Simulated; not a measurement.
# BaMoP2O8, r2SCAN: a self-consistent calculation at fixed positions

Program: an electronic-structure code (development build), plane waves with its own PAW datasets. The cell is a slab in vacuum. It was generated, and needn't be a real material.

## Input

Lengths are in Å, energies in eV and positions fractional. Keys for the starting density, mixing and convergence are left out.

```yaml
crystal:
  lattice:
    - [4.768652, 0.0, 0.0]
    - [2.014278, 4.389417, 0.0]
    - [0.0, 0.0, 23.85645468]
  atoms:
    - { symbol: Ba, position: [0.034901, 0.030183, 0.5387785] }
    - { symbol: Mo, position: [0.997248, 0.006927, 0.37505988] }
    - { symbol: P, position: [0.663223, 0.637862, 0.4478064] }
    - { symbol: P, position: [0.421267, 0.406457, 0.63186239] }
    - { symbol: O, position: [0.310911, 0.760592, 0.43836102] }
    - { symbol: O, position: [0.279676, 0.778686, 0.6437023] }
    - { symbol: O, position: [0.782282, 0.270879, 0.64096323] }
    - { symbol: O, position: [0.760238, 0.302805, 0.43611734] }
    - { symbol: O, position: [0.782496, 0.770051, 0.39631962] }
    - { symbol: O, position: [0.223332, 0.234818, 0.3562977] }
    - { symbol: O, position: [0.722159, 0.703826, 0.50084117] }
    - { symbol: O, position: [0.375919, 0.353519, 0.57594512] }
kpoints:
  mp_grid: { grid: [4, 4, 1], shift: [0.5, 0.0, 0.0] }
magnetization:
  spin_polarized: false
scf:
  occupations: { method: gaussian, width: 0.1445 }
  lower_state_search: "off"
hamiltonian:
  pseudopotentials: { kind: paw }
  xc: r2scan
efield:
  axis: 3
  dipole_correction: true
  amplitude: 0.102
basis:
  ecutwfc: 500
```

## Result

- Free energy: -16999.4032 eV per cell, -1416.6169 eV per atom (its zero depends on the PAW datasets)
- Energy extrapolated to zero smearing: -16999.3897 eV per cell
- Valence electrons: 82
- k-points at the start of the run: 8
- Spin: not polarised

Electrons near each atom are the smooth valence density's integral over a sphere (radii in Å: Ba 1.40, Mo 1.40, P 1.39, O 0.95). The spheres may overlap, only waves up to 11 Å⁻¹ are summed, and the values aren't ionic charges.

| Atom | Electrons |
|---|---|
| Ba 1 | 7.32 |
| Mo 2 | 12.88 |
| P 3 | 10.64 |
| P 4 | 8.23 |
| O 5 | 5.94 |
| O 6 | 5.65 |
| O 7 | 5.74 |
| O 8 | 6.00 |
| O 9 | 5.95 |
| O 10 | 5.54 |
| O 11 | 6.11 |
| O 12 | 6.04 |

Long-wave Fourier components of the smooth valence density, as its integral over the cell times exp(-iG·r), in electrons:

| h k l | d, Å | Re | Im |
|---|---|---|---|
| 0 0 1 | 23.857 | -65.4 | -6.14 |
| 0 0 2 | 11.928 | 26.5 | 10.7 |
| 0 0 3 | 7.952 | 10.6 | -12.0 |
| 0 0 4 | 5.964 | -26.5 | 9.20 |
| 0 0 5 | 4.771 | 19.0 | -3.13 |
| 0 1 0 | 4.389 | 6.94 | 0.20 |
| 1 0 0 | 4.334 | 7.47 | 1.80 |
| 0 1 1 | 4.317 | -2.11 | -10.3 |
| 0 1 -1 | 4.317 | -7.09 | 6.21 |
| 1 0 1 | 4.264 | -2.21 | -12.7 |
| 1 0 -1 | 4.264 | -7.93 | 5.89 |
| 0 1 2 | 4.119 | -6.71 | 16.8 |
| 0 1 -2 | 4.119 | 5.12 | -4.74 |
| 1 0 2 | 4.074 | -6.62 | 18.8 |

This state isn't known to be the ground state.
